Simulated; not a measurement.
# ThH2, r2SCAN: a self-consistent calculation at fixed positions

Program: an electronic-structure code (development build), plane waves with its own PAW datasets. The cell is strained, with displaced atoms. It was generated, and needn't be a real material.

## Input

Lengths are in Å, energies in eV and positions fractional. Keys for the starting density, mixing and convergence are left out.

```yaml
crystal:
  lattice:
    - [-2.024784, 1.955853, 2.369164]
    - [2.017106, -2.140948, 2.513779]
    - [2.086349, 2.202513, -2.520037]
  atoms:
    - { symbol: Th, position: [0.00654, 0.014269, 0.021453] }
    - { symbol: H, position: [0.759464, 0.259363, 0.497353] }
    - { symbol: H, position: [0.254715, 0.758599, 0.498654] }
kpoints:
  mp_grid: { grid: [6, 6, 6], shift: [0.0, 0.0, 0.0] }
magnetization:
  spin_polarized: false
scf:
  occupations: { method: fermi_dirac }
  lower_state_search: "off"
hamiltonian:
  pseudopotentials: { kind: paw }
  xc: r2scan
basis:
  ecutwfc: 500
```

## Result

- Free energy: -13278.0595 eV per cell, -4426.0198 eV per atom (its zero depends on the PAW datasets)
- Energy extrapolated to zero smearing: -13278.0432 eV per cell
- Valence electrons: 14
- k-points at the start of the run: 112
- Spin: not polarised

Electrons near each atom are the smooth valence density's integral over a sphere (radii in Å: Th 1.40, H 0.66). The spheres may overlap, only waves up to 11 Å⁻¹ are summed, and the values aren't ionic charges.

| Atom | Electrons |
|---|---|
| Th 1 | 8.50 |
| H 2 | 0.70 |
| H 3 | 0.70 |

Long-wave Fourier components of the smooth valence density, as its integral over the cell times exp(-iG·r), in electrons:

| h k l | d, Å | Re | Im |
|---|---|---|---|
| 0 1 -1 | 3.281 | 4.44 | 0.20 |
| 1 0 -1 | 3.140 | 3.99 | 0.39 |
| 0 1 0 | 3.136 | 4.01 | -0.37 |
| 1 0 0 | 3.049 | 3.79 | -0.16 |
| 0 0 1 | 2.961 | 2.23 | -0.53 |
| 1 -1 0 | 2.874 | 2.06 | 0.15 |
| 1 1 -1 | 2.437 | 1.11 | 0.16 |
| 1 -1 1 | 2.074 | 2.26 | -0.07 |
| 1 -1 -1 | 2.051 | 2.18 | 0.20 |
| 1 1 -2 | 1.933 | 1.80 | 0.00 |
| 0 2 -1 | 1.907 | 1.72 | -0.15 |
| 1 1 0 | 1.834 | 1.45 | -0.16 |
| 2 0 -1 | 1.814 | 1.39 | -0.06 |
| 0 1 -2 | 1.790 | 0.47 | 0.09 |

This state isn't known to be the ground state.
